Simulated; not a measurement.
# Pb4Cr2O10, a composed functional: a self-consistent calculation at fixed positions

Program: an electronic-structure code (development build), plane waves with its own PAW datasets. The cell is strained, with displaced atoms. It was generated, and needn't be a real material.

## Input

Lengths are in Å, energies in eV and positions fractional. Keys for the starting density, mixing and convergence are left out.

```yaml
crystal:
  lattice:
    - [0.007194, 5.762502, -0.010684]
    - [7.011512, -2.872382, -0.052195]
    - [3.09839, 0.016007, -6.534475]
  atoms:
    - { symbol: Pb, position: [0.022339, 0.04087, 0.720541] }
    - { symbol: Pb, position: [0.969705, 0.958392, 0.268647] }
    - { symbol: Pb, position: [0.356085, 0.705939, 0.116328] }
    - { symbol: Pb, position: [0.647399, 0.285528, 0.891362] }
    - { symbol: Cr, position: [0.338836, 0.665078, 0.65879] }
    - { symbol: Cr, position: [0.667839, 0.331808, 0.354213] }
    - { symbol: O, position: [0.407376, 0.818985, 0.410542] }
    - { symbol: O, position: [0.59105, 0.17923, 0.590677] }
    - { symbol: O, position: [0.190247, 0.410061, 0.712405] }
    - { symbol: O, position: [0.806308, 0.594409, 0.291696] }
    - { symbol: O, position: [0.583319, 0.702066, 0.775586] }
    - { symbol: O, position: [0.881885, 0.298127, 0.224135] }
    - { symbol: O, position: [0.415076, 0.298105, 0.226005] }
    - { symbol: O, position: [0.126481, 0.709582, 0.769355] }
    - { symbol: O, position: [0.24872, 0.994661, 0.99682] }
    - { symbol: O, position: [0.742684, 0.003791, 0.998294] }
kpoints:
  mp_grid: { grid: [4, 3, 3], shift: [0.5, 0.0, 0.0] }
magnetization:
  spin_polarized: false
scf:
  occupations: { method: fermi_dirac }
  lower_state_search: "off"
hamiltonian:
  pseudopotentials: { kind: paw }
  xc: { exchange: r2scan, correlation: pbe }
basis:
  ecutwfc: 500
```

## Result

- Free energy: -60126.7232 eV per cell, -3757.9202 eV per atom (its zero depends on the PAW datasets)
- Energy extrapolated to zero smearing: -60126.7232 eV per cell
- Valence electrons: 144
- k-points at the start of the run: 18
- Spin: not polarised

Electrons near each atom are the smooth valence density's integral over a sphere (radii in Å: Pb 1.40, Cr 1.40, O 0.95). The spheres may overlap, only waves up to 11 Å⁻¹ are summed, and the values aren't ionic charges.

| Atom | Electrons |
|---|---|
| Pb 1 | 11.76 |
| Pb 2 | 11.79 |
| Pb 3 | 11.79 |
| Pb 4 | 11.82 |
| Cr 5 | 16.75 |
| Cr 6 | 16.48 |
| O 7 | 5.73 |
| O 8 | 5.81 |
| O 9 | 5.71 |
| O 10 | 5.68 |
| O 11 | 5.73 |
| O 12 | 5.66 |
| O 13 | 5.64 |
| O 14 | 5.69 |
| O 15 | 5.66 |
| O 16 | 5.68 |

Long-wave Fourier components of the smooth valence density, as its integral over the cell times exp(-iG·r), in electrons:

| h k l | d, Å | Re | Im |
|---|---|---|---|
| 0 0 1 | 6.509 | 2.56 | 0.26 |
| 0 1 0 | 6.314 | 4.67 | 0.09 |
| 0 1 1 | 6.033 | 1.02 | 0.49 |
| 1 0 0 | 5.244 | -10.9 | 0.64 |
| 1 -1 0 | 5.241 | -12.2 | 1.45 |
| 1 0 1 | 4.510 | 17.3 | -0.72 |
| 1 -1 -1 | 4.490 | 16.5 | 1.10 |
| 0 1 -1 | 3.782 | 15.1 | -0.05 |
| 1 -1 1 | 3.768 | -14.8 | 0.17 |
| 1 0 -1 | 3.759 | -15.6 | 0.06 |
| 0 1 2 | 3.602 | 27.0 | -2.74 |
| 1 1 1 | 3.579 | -7.62 | 1.07 |
| 1 -2 -1 | 3.567 | -11.8 | -0.68 |
| 0 2 1 | 3.502 | 27.0 | -0.10 |

This state isn't known to be the ground state.
